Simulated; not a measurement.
# Li2N2O6, PBE0: a self-consistent calculation at fixed positions

Program: an electronic-structure code (development build), plane waves with its own PAW datasets. The cell matches entry 1011340 of the Crystallography Open Database, at 1.018 times its volume per atom.

## Input

Lengths are in Å, energies in eV and positions fractional. Keys for the starting density, mixing and convergence are left out.

```yaml
crystal:
  lattice:
    - [1.91409, -4.294082, 0.0]
    - [0.0, 2.573643, -3.934371]
    - [5.773724, 0.0, 0.0]
  atoms:
    - { symbol: Li, position: [0.0, 0.0, 0.0] }
    - { symbol: Li, position: [0.0, 0.5, 0.5] }
    - { symbol: "N", position: [0.5, 0.75, 0.75] }
    - { symbol: "N", position: [0.5, 0.25, 0.25] }
    - { symbol: O, position: [0.986, 0.75, 0.75] }
    - { symbol: O, position: [0.5, 0.236, 0.75] }
    - { symbol: O, position: [0.014, 0.264, 0.75] }
    - { symbol: O, position: [0.014, 0.25, 0.25] }
    - { symbol: O, position: [0.5, 0.764, 0.25] }
    - { symbol: O, position: [0.986, 0.736, 0.25] }
kpoints:
  mp_grid: { grid: [3, 3, 2], shift: [0, 0, 0] }
magnetization:
  spin_polarized: false
scf:
  occupations: { method: fermi_dirac }
hamiltonian:
  pseudopotentials: { kind: paw }
  xc: pbe0
basis:
  ecutwfc: 420
```

## Result

The hybrid ran on the mesh above. Its free energy and density were then corrected to a 5×5×4 mesh, by adding the change that a PBE run showed between the two meshes.

- Free energy: -4541.0264 eV per cell, -454.1026 eV per atom (its zero depends on the PAW datasets)
- Valence electrons: 52
- k-points at the start of the run: 8
- Spin: not polarised

Electrons near each atom are the smooth valence density's integral over a sphere (radii in Å: Li 1.40, N 1.02, O 0.95). The spheres may overlap, only waves up to 11 Å⁻¹ are summed, and the values aren't ionic charges.

| Atom | Electrons |
|---|---|
| Li 1 | 5.25 |
| Li 2 | 5.25 |
| N 3 | 3.89 |
| N 4 | 3.89 |
| O 5 | 5.23 |
| O 6 | 5.23 |
| O 7 | 5.23 |
| O 8 | 5.23 |
| O 9 | 5.23 |
| O 10 | 5.23 |

Long-wave Fourier components of the smooth valence density, as its integral over the cell times exp(-iG·r), in electrons:

| h k l | d, Å | Re | Im |
|---|---|---|---|
| 1 -1 1 | 3.594 | 6.66 | 0.00 |
| 0 1 1 | 3.594 | 6.66 | 0.00 |
| 1 0 0 | 3.594 | 6.63 | 0.00 |
| 0 1 -1 | 2.787 | 1.44 | 0.00 |
| 1 0 2 | 2.787 | 1.44 | 0.00 |
| 1 -1 -1 | 2.787 | 1.44 | 0.00 |
| 0 0 2 | 2.548 | -23.1 | 0.00 |
| 1 1 1 | 2.351 | 0.85 | 0.00 |
| 1 -2 0 | 2.351 | 0.84 | 0.00 |
| 2 -1 1 | 2.351 | 0.85 | 0.00 |
| 1 1 0 | 2.135 | -2.26 | 0.00 |
| 1 1 2 | 2.135 | 2.26 | 0.00 |
| 1 -2 1 | 2.135 | 2.25 | 0.00 |
| 2 -1 2 | 2.135 | -2.26 | 0.00 |

This state isn't known to be the ground state.
